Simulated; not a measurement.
# K2ScF6Na, r2SCAN: a self-consistent calculation at fixed positions

Program: an electronic-structure code (development build), plane waves with its own PAW datasets. The cell is strained, with displaced atoms. It was generated, and needn't be a real material.

## Input

Lengths are in Å, energies in eV and positions fractional. Keys for the starting density, mixing and convergence are left out.

```yaml
crystal:
  lattice:
    - [-0.000747, 4.24817, 4.252437]
    - [4.242813, -0.0029, 4.25459]
    - [4.240608, 4.248119, -0.000695]
  atoms:
    - { symbol: K, position: [0.255341, 0.251994, 0.259028] }
    - { symbol: K, position: [0.761656, 0.74034, 0.761589] }
    - { symbol: Sc, position: [0.997496, 0.006676, 0.996247] }
    - { symbol: F, position: [0.749214, 0.232202, 0.236687] }
    - { symbol: F, position: [0.225544, 0.766342, 0.252331] }
    - { symbol: F, position: [0.234398, 0.777847, 0.761298] }
    - { symbol: F, position: [0.775955, 0.236898, 0.754975] }
    - { symbol: F, position: [0.246017, 0.235886, 0.755952] }
    - { symbol: F, position: [0.756466, 0.759547, 0.234862] }
    - { symbol: Na, position: [0.505961, 0.483492, 0.50833] }
kpoints:
  mp_grid: { grid: [4, 4, 4], shift: [0.0, 0.0, 0.0] }
magnetization:
  spin_polarized: false
scf:
  occupations: { method: fermi_dirac, width: 0.026 }
  lower_state_search: "off"
hamiltonian:
  pseudopotentials: { kind: paw }
  xc: r2scan
basis:
  ecutwfc: 500
```

## Result

- Free energy: -11590.9778 eV per cell, -1159.0978 eV per atom (its zero depends on the PAW datasets)
- Energy extrapolated to zero smearing: -11590.9778 eV per cell
- Valence electrons: 80
- k-points at the start of the run: 36
- Spin: not polarised

Electrons near each atom are the smooth valence density's integral over a sphere (radii in Å: K 1.40, Sc 1.40, F 0.96, Na 1.40). The spheres may overlap, only waves up to 11 Å⁻¹ are summed, and the values aren't ionic charges.

| Atom | Electrons |
|---|---|
| K 1 | 7.79 |
| K 2 | 7.79 |
| Sc 3 | 10.23 |
| F 4 | 6.76 |
| F 5 | 6.74 |
| F 6 | 6.76 |
| F 7 | 6.76 |
| F 8 | 6.75 |
| F 9 | 6.74 |
| Na 10 | 8.53 |

Long-wave Fourier components of the smooth valence density, as its integral over the cell times exp(-iG·r), in electrons:

| h k l | d, Å | Re | Im |
|---|---|---|---|
| 0 1 0 | 4.909 | 4.17 | -1.18 |
| 1 0 0 | 4.905 | 3.96 | 0.41 |
| 0 0 1 | 4.905 | 2.67 | 0.59 |
| 1 1 1 | 4.904 | 4.48 | -0.10 |
| 1 1 0 | 4.254 | 15.1 | 0.65 |
| 1 0 1 | 4.250 | 15.3 | 2.52 |
| 0 1 1 | 4.242 | 15.4 | 1.21 |
| 0 1 -1 | 3.007 | 11.9 | 1.12 |
| 2 1 1 | 3.005 | 12.0 | -0.55 |
| 1 2 1 | 3.004 | 12.4 | -1.23 |
| 1 -1 0 | 3.003 | 12.4 | -2.58 |
| 1 0 -1 | 3.003 | 11.9 | 0.27 |
| 1 1 2 | 3.001 | 12.2 | -0.68 |
| 1 2 0 | 2.565 | 0.61 | -1.51 |

This state isn't known to be the ground state.
